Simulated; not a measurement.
# Mn2Sn2O6, a composed functional: a self-consistent calculation at fixed positions

Program: an electronic-structure code (development build), plane waves with its own PAW datasets. The cell is a slab in vacuum. It was generated, and needn't be a real material.

## Input

Lengths are in Å, energies in eV and positions fractional. Keys for the starting density, mixing and convergence are left out.

```yaml
crystal:
  lattice:
    - [5.355943, 0.0, 0.0]
    - [-2.746013, 5.047688, 0.0]
    - [0.0, 0.0, 21.07394347]
  atoms:
    - { symbol: Mn, position: [0.120563, 0.239039, 0.52778064], spin: 4.5 }
    - { symbol: Mn, position: [0.503802, 0.006431, 0.47164083], spin: -4.5 }
    - { symbol: Sn, position: [0.834413, 0.666614, 0.57431552], spin: 0.0 }
    - { symbol: Sn, position: [0.788404, 0.571476, 0.42636551], spin: 0.0 }
    - { symbol: O, position: [0.543036, 0.753096, 0.40334169], spin: 0.0 }
    - { symbol: O, position: [0.063192, 0.851038, 0.49173332], spin: 0.0 }
    - { symbol: O, position: [0.675491, 0.943484, 0.55523784], spin: 0.0 }
    - { symbol: O, position: [0.088633, 0.495715, 0.59665831], spin: 0.0 }
    - { symbol: O, position: [0.567136, 0.395762, 0.50898971], spin: 0.0 }
    - { symbol: O, position: [0.954548, 0.318058, 0.44468375], spin: 0.0 }
kpoints:
  mp_grid: { grid: [4, 4, 1], shift: [0.0, 0.5, 0.0] }
magnetization:
  spin_polarized: true
scf:
  occupations: { method: fermi_dirac }
hamiltonian:
  pseudopotentials: { kind: paw }
  xc: { exchange: r2scan, correlation: pbe }
efield:
  axis: 3
  dipole_correction: true
basis:
  ecutwfc: 500
```

## Result

- Free energy: -23290.8127 eV per cell, -2329.0813 eV per atom (its zero depends on the PAW datasets)
- Energy extrapolated to zero smearing: -23290.7911 eV per cell
- Valence electrons: 94
- k-points at the start of the run: 8
- Spin: collinear
- Total spin moment of the cell: about 0.0 μB

Electrons near each atom are the smooth valence density's integral over a sphere (radii in Å: Mn 1.40, Sn 1.40, O 0.95). The spheres may overlap, only waves up to 11 Å⁻¹ are summed, and the values aren't ionic charges. The spin moments are the program's own, from other spheres that don't overlap.

| Atom | Electrons | Spin moment, μB |
|---|---|---|
| Mn 1 | 13.98 | 3.92 |
| Mn 2 | 14.00 | -3.92 |
| Sn 3 | 12.29 | 0.02 |
| Sn 4 | 12.33 | -0.02 |
| O 5 | 5.54 | 0.09 |
| O 6 | 5.77 | 0.01 |
| O 7 | 5.57 | 0.06 |
| O 8 | 5.54 | -0.09 |
| O 9 | 5.78 | -0.02 |
| O 10 | 5.61 | -0.05 |

Long-wave Fourier components of the smooth valence density, as its integral over the cell times exp(-iG·r), in electrons:

| h k l | d, Å | Re | Im |
|---|---|---|---|
| 0 0 1 | 21.074 | -86.8 | 0.03 |
| 0 0 2 | 10.537 | 67.6 | -0.02 |
| 0 0 3 | 7.025 | -42.2 | -0.03 |
| 0 0 4 | 5.269 | 17.6 | 0.11 |
| 0 1 0 | 5.048 | -5.45 | 4.48 |
| 0 1 1 | 4.909 | 4.45 | -3.59 |
| 0 1 -1 | 4.909 | 1.90 | -1.05 |
| 1 -1 0 | 4.758 | 0.41 | -3.08 |
| 1 0 0 | 4.705 | 6.74 | 16.4 |
| 1 -1 1 | 4.641 | -1.55 | 5.89 |
| 1 -1 -1 | 4.641 | 0.50 | 0.59 |
| 1 0 1 | 4.592 | -2.73 | -6.66 |
| 1 0 -1 | 4.592 | -8.96 | -21.7 |
| 0 1 2 | 4.552 | 0.73 | -1.31 |

This state isn't known to be the ground state.
